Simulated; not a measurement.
# Ge2O10Li2Ta2, RPBE: a self-consistent calculation at fixed positions

Program: an electronic-structure code (development build), plane waves with its own PAW datasets. The cell is strained, with displaced atoms. It was generated, and needn't be a real material.

## Input

Lengths are in Å, energies in eV and positions fractional. Keys for the starting density, mixing and convergence are left out.

```yaml
crystal:
  lattice:
    - [3.802563, 4.079539, -0.008032]
    - [3.855003, -4.128489, 0.011843]
    - [3.733489, -0.007918, -6.730928]
  atoms:
    - { symbol: Ge, position: [0.357337, 0.653849, 0.735375] }
    - { symbol: Ge, position: [0.633609, 0.365551, 0.255832] }
    - { symbol: O, position: [0.695856, 0.69956, 0.647874] }
    - { symbol: O, position: [0.297816, 0.299583, 0.851641] }
    - { symbol: O, position: [0.309103, 0.308663, 0.337348] }
    - { symbol: O, position: [0.696702, 0.71354, 0.142895] }
    - { symbol: O, position: [0.247589, 0.773729, 0.94314] }
    - { symbol: O, position: [0.229949, 0.760986, 0.556759] }
    - { symbol: O, position: [0.753366, 0.223865, 0.066391] }
    - { symbol: O, position: [0.76625, 0.24332, 0.428292] }
    - { symbol: O, position: [0.06389, 0.921868, 0.243183] }
    - { symbol: O, position: [0.937824, 0.054506, 0.759673] }
    - { symbol: Li, position: [0.278093, 0.709953, 0.255457] }
    - { symbol: Li, position: [0.720771, 0.293469, 0.740952] }
    - { symbol: Ta, position: [0.992899, 0.99216, 0.002541] }
    - { symbol: Ta, position: [0.997014, 0.004591, 0.504339] }
kpoints:
  mp_grid: { grid: [4, 4, 3], shift: [0.5, 0.0, 0.0] }
magnetization:
  spin_polarized: false
scf:
  occupations: { method: fermi_dirac }
  lower_state_search: "off"
hamiltonian:
  pseudopotentials: { kind: paw }
  xc: rpbe
basis:
  ecutwfc: 420
```

## Result

- Free energy: -34604.9310 eV per cell, -2162.8082 eV per atom (its zero depends on the PAW datasets)
- Energy extrapolated to zero smearing: -34604.9310 eV per cell
- Valence electrons: 120
- k-points at the start of the run: 24
- Spin: not polarised

Electrons near each atom are the smooth valence density's integral over a sphere (radii in Å: Ge 1.40, O 0.95, Li 1.40, Ta 1.40). The spheres may overlap, only waves up to 11 Å⁻¹ are summed, and the values aren't ionic charges.

| Atom | Electrons |
|---|---|
| Ge 1 | 14.56 |
| Ge 2 | 14.95 |
| O 3 | 5.80 |
| O 4 | 5.73 |
| O 5 | 5.85 |
| O 6 | 5.81 |
| O 7 | 5.73 |
| O 8 | 5.83 |
| O 9 | 5.75 |
| O 10 | 5.83 |
| O 11 | 5.80 |
| O 12 | 5.84 |
| Li 13 | 3.40 |
| Li 14 | 2.99 |
| Ta 15 | 11.98 |
| Ta 16 | 11.44 |

Long-wave Fourier components of the smooth valence density, as its integral over the cell times exp(-iG·r), in electrons:

| h k l | d, Å | Re | Im |
|---|---|---|---|
| 0 0 1 | 6.733 | -0.39 | -0.97 |
| 0 1 0 | 5.224 | 9.53 | 2.06 |
| 0 1 1 | 5.172 | -15.2 | 1.28 |
| 1 0 0 | 5.155 | 7.67 | 0.08 |
| 1 0 1 | 5.128 | 17.8 | 1.38 |
| 1 -1 0 | 4.104 | 16.3 | -0.10 |
| 1 1 1 | 3.828 | 0.82 | 0.35 |
| 0 1 -1 | 3.535 | 18.3 | -1.35 |
| 1 -1 1 | 3.512 | -22.5 | -0.71 |
| 1 0 -1 | 3.506 | -14.6 | -0.42 |
| 1 -1 -1 | 3.497 | 24.9 | 0.28 |
| 0 1 2 | 3.487 | 42.6 | 0.40 |
| 1 0 2 | 3.481 | 37.7 | 1.19 |
| 0 0 2 | 3.366 | -11.6 | -1.83 |

This state isn't known to be the ground state.
